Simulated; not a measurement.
# Pd3Cm, HSE06: a self-consistent calculation at fixed positions

Program: an electronic-structure code (development build), plane waves with its own PAW datasets. The cell is strained, with displaced atoms. It was generated, and needn't be a real material.

## Input

Lengths are in Å, energies in eV and positions fractional. Keys for the starting density, mixing and convergence are left out.

```yaml
crystal:
  lattice:
    - [4.19652, -0.025767, -0.010737]
    - [-0.025767, 4.228082, 0.012434]
    - [-0.010737, 0.012434, 4.195991]
  atoms:
    - { symbol: Pd, position: [0.975831, 0.487386, 0.489212], spin: 1.0 }
    - { symbol: Pd, position: [0.568257, 0.953563, 0.527162], spin: -1.0 }
    - { symbol: Pd, position: [0.53662, 0.504986, 0.987912], spin: 1.0 }
    - { symbol: Cm, position: [0.016196, 0.00135, 0.012093], spin: -7.0 }
kpoints:
  mp_grid: { grid: [3, 3, 3], shift: [0, 0, 0] }
magnetization:
  spin_polarized: true
scf:
  occupations: { method: fermi_dirac }
hamiltonian:
  pseudopotentials: { kind: paw }
  xc: hse06
basis:
  ecutwfc: 420
```

## Result

The hybrid ran on the mesh above. Its free energy and density were then corrected to a 4×4×4 mesh, by adding the change that a PBE run showed between the two meshes.

- Free energy: -37121.2484 eV per cell, -9280.3121 eV per atom (its zero depends on the PAW datasets)
- Valence electrons: 72
- k-points at the start of the run: 14
- Spin: collinear
- Total spin moment of the cell: about -7.2 μB

Electrons near each atom are the smooth valence density's integral over a sphere (radii in Å: Pd 1.40, Cm 1.40). The spheres may overlap, only waves up to 11 Å⁻¹ are summed, and the values aren't ionic charges. The spin moments are the program's own, from other spheres that don't overlap.

| Atom | Electrons | Spin moment, μB |
|---|---|---|
| Pd 1 | 17.37 | 0.00 |
| Pd 2 | 17.39 | 0.00 |
| Pd 3 | 17.35 | 0.00 |
| Cm 4 | 15.41 | -6.74 |

Long-wave Fourier components of the smooth valence density, as its integral over the cell times exp(-iG·r), in electrons:

| h k l | d, Å | Re | Im |
|---|---|---|---|
| 0 1 0 | 4.228 | -2.37 | 3.33 |
| 1 0 0 | 4.196 | -0.36 | 10.1 |
| 0 0 1 | 4.196 | -1.65 | 1.59 |
| 1 -1 0 | 2.997 | 0.53 | 3.70 |
| 0 1 1 | 2.987 | -2.20 | -0.98 |
| 1 0 -1 | 2.975 | -1.94 | -0.67 |
| 0 1 -1 | 2.970 | -0.88 | -3.16 |
| 1 1 0 | 2.960 | -2.18 | -5.06 |
| 1 0 1 | 2.960 | -3.91 | -8.94 |
| 1 -1 -1 | 2.448 | 34.6 | -7.76 |
| 1 -1 1 | 2.430 | 32.3 | -8.55 |
| 1 1 1 | 2.420 | 34.8 | -3.25 |
| 1 1 -1 | 2.418 | 35.2 | -1.58 |
| 0 2 0 | 2.114 | 28.7 | 5.11 |

This state isn't known to be the ground state. An open f shell has many self-consistent states, and a run often ends in a higher one.
